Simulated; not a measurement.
# C2HgN2Se2, PBE: a self-consistent calculation at fixed positions

Program: an electronic-structure code (development build), plane waves with its own PAW datasets. The cell is a known structure type with other elements put in, at an estimated volume. It was generated, and needn't be a real material.

## Input

Lengths are in Å, energies in eV and positions fractional. Keys for the starting density, mixing and convergence are left out.

```yaml
crystal:
  lattice:
    - [0.0, 4.158247, 0.0]
    - [5.595424, -2.079123, 0.0]
    - [0.609201, 0.0, -6.591983]
  atoms:
    - { symbol: C, position: [0.2597, 0.5194, 0.7739] }
    - { symbol: C, position: [0.7403, 0.4806, 0.2261] }
    - { symbol: Hg, position: [0.0, 0.0, 0.0] }
    - { symbol: "N", position: [0.358, 0.716, 0.8362] }
    - { symbol: "N", position: [0.642, 0.284, 0.1638] }
    - { symbol: Se, position: [0.1269, 0.2538, 0.6778] }
    - { symbol: Se, position: [0.8731, 0.7462, 0.3222] }
kpoints:
  mp_grid: { grid: [5, 3, 3], shift: [0.5, 0.0, 0.5] }
magnetization:
  spin_polarized: false
scf:
  occupations: { method: fermi_dirac }
  lower_state_search: "off"
hamiltonian:
  pseudopotentials: { kind: paw }
  xc: pbe
basis:
  ecutwfc: 420
```

## Result

- Free energy: -26017.8759 eV per cell, -3716.8394 eV per atom (its zero depends on the PAW datasets)
- Energy extrapolated to zero smearing: -26017.8759 eV per cell
- Valence electrons: 70
- k-points at the start of the run: 23
- Spin: not polarised

Electrons near each atom are the smooth valence density's integral over a sphere (radii in Å: C 1.06, Hg 1.40, N 1.02, Se 1.40). The spheres may overlap, only waves up to 11 Å⁻¹ are summed, and the values aren't ionic charges.

| Atom | Electrons |
|---|---|
| C 1 | 4.80 |
| C 2 | 4.80 |
| Hg 3 | 18.58 |
| N 4 | 5.16 |
| N 5 | 5.16 |
| Se 6 | 15.56 |
| Se 7 | 15.56 |

Long-wave Fourier components of the smooth valence density, as its integral over the cell times exp(-iG·r), in electrons:

| h k l | d, Å | Re | Im |
|---|---|---|---|
| 0 0 1 | 6.592 | 11.0 | 0.00 |
| 0 1 0 | 5.572 | 7.96 | 0.00 |
| 0 1 1 | 4.463 | 30.2 | 0.00 |
| 0 1 -1 | 4.074 | -1.65 | 0.00 |
| 1 -1 0 | 3.896 | 26.7 | 0.00 |
| 1 0 0 | 3.896 | 26.7 | 0.00 |
| 1 -1 -1 | 3.402 | 29.0 | 0.00 |
| 1 0 1 | 3.402 | 29.0 | 0.00 |
| 1 0 -1 | 3.308 | -20.3 | 0.00 |
| 1 -1 1 | 3.308 | -20.3 | 0.00 |
| 0 0 2 | 3.296 | -8.89 | 0.00 |
| 0 1 2 | 2.959 | -5.46 | 0.00 |
| 0 2 0 | 2.786 | -11.0 | 0.00 |
| 1 1 0 | 2.770 | 2.87 | 0.00 |

This state isn't known to be the ground state.
